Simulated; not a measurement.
# TiLi, r2SCAN: a self-consistent calculation at fixed positions

Program: an electronic-structure code (development build), plane waves with its own PAW datasets. The cell is a known structure type with other elements put in, at an estimated volume. It was generated, and needn't be a real material.

## Input

Lengths are in Å, energies in eV and positions fractional. Keys for the starting density, mixing and convergence are left out.

```yaml
crystal:
  lattice:
    - [0.0, 2.1875096, 2.1875096]
    - [2.1875096, 0.0, 2.1875096]
    - [2.1875096, 2.1875096, 0.0]
  atoms:
    - { symbol: Ti, position: [0.0, 0.0, 0.0] }
    - { symbol: Li, position: [0.5, 0.5, 0.5] }
kpoints:
  mp_grid: { grid: [7, 7, 7], shift: [0.0, 0.0, 0.0] }
magnetization:
  spin_polarized: false
scf:
  occupations: { method: gaussian, width: 0.2256 }
  lower_state_search: "off"
hamiltonian:
  pseudopotentials: { kind: paw }
  xc: r2scan
basis:
  ecutwfc: 500
```

## Result

- Free energy: -2705.9823 eV per cell, -1352.9911 eV per atom (its zero depends on the PAW datasets)
- Energy extrapolated to zero smearing: -2705.9497 eV per cell
- Valence electrons: 15
- k-points at the start of the run: 20
- Spin: not polarised

Electrons near each atom are the smooth valence density's integral over a sphere (radii in Å: Ti 1.40, Li 1.40). The spheres may overlap, only waves up to 11 Å⁻¹ are summed, and the values aren't ionic charges.

| Atom | Electrons |
|---|---|
| Ti 1 | 11.27 |
| Li 2 | 4.32 |

Long-wave Fourier components of the smooth valence density, as its integral over the cell times exp(-iG·r), in electrons:

| h k l | d, Å | Re | Im |
|---|---|---|---|
| 0 0 1 | 2.526 | 4.60 | 0.00 |
| 0 1 0 | 2.526 | 4.60 | 0.00 |
| 1 0 0 | 2.526 | 4.60 | 0.00 |
| 1 1 1 | 2.526 | 4.60 | 0.00 |
| 0 1 1 | 2.188 | 6.80 | 0.00 |
| 1 0 1 | 2.188 | 6.80 | 0.00 |
| 1 1 0 | 2.188 | 6.80 | 0.00 |
| 1 2 1 | 1.547 | 4.52 | 0.00 |
| 2 1 1 | 1.547 | 4.52 | 0.00 |
| 0 1 -1 | 1.547 | 4.52 | 0.00 |
| 1 0 -1 | 1.547 | 4.52 | 0.00 |
| 1 1 2 | 1.547 | 4.52 | 0.00 |
| 1 -1 0 | 1.547 | 4.52 | 0.00 |
| 0 1 2 | 1.319 | 1.12 | 0.00 |

This state isn't known to be the ground state.
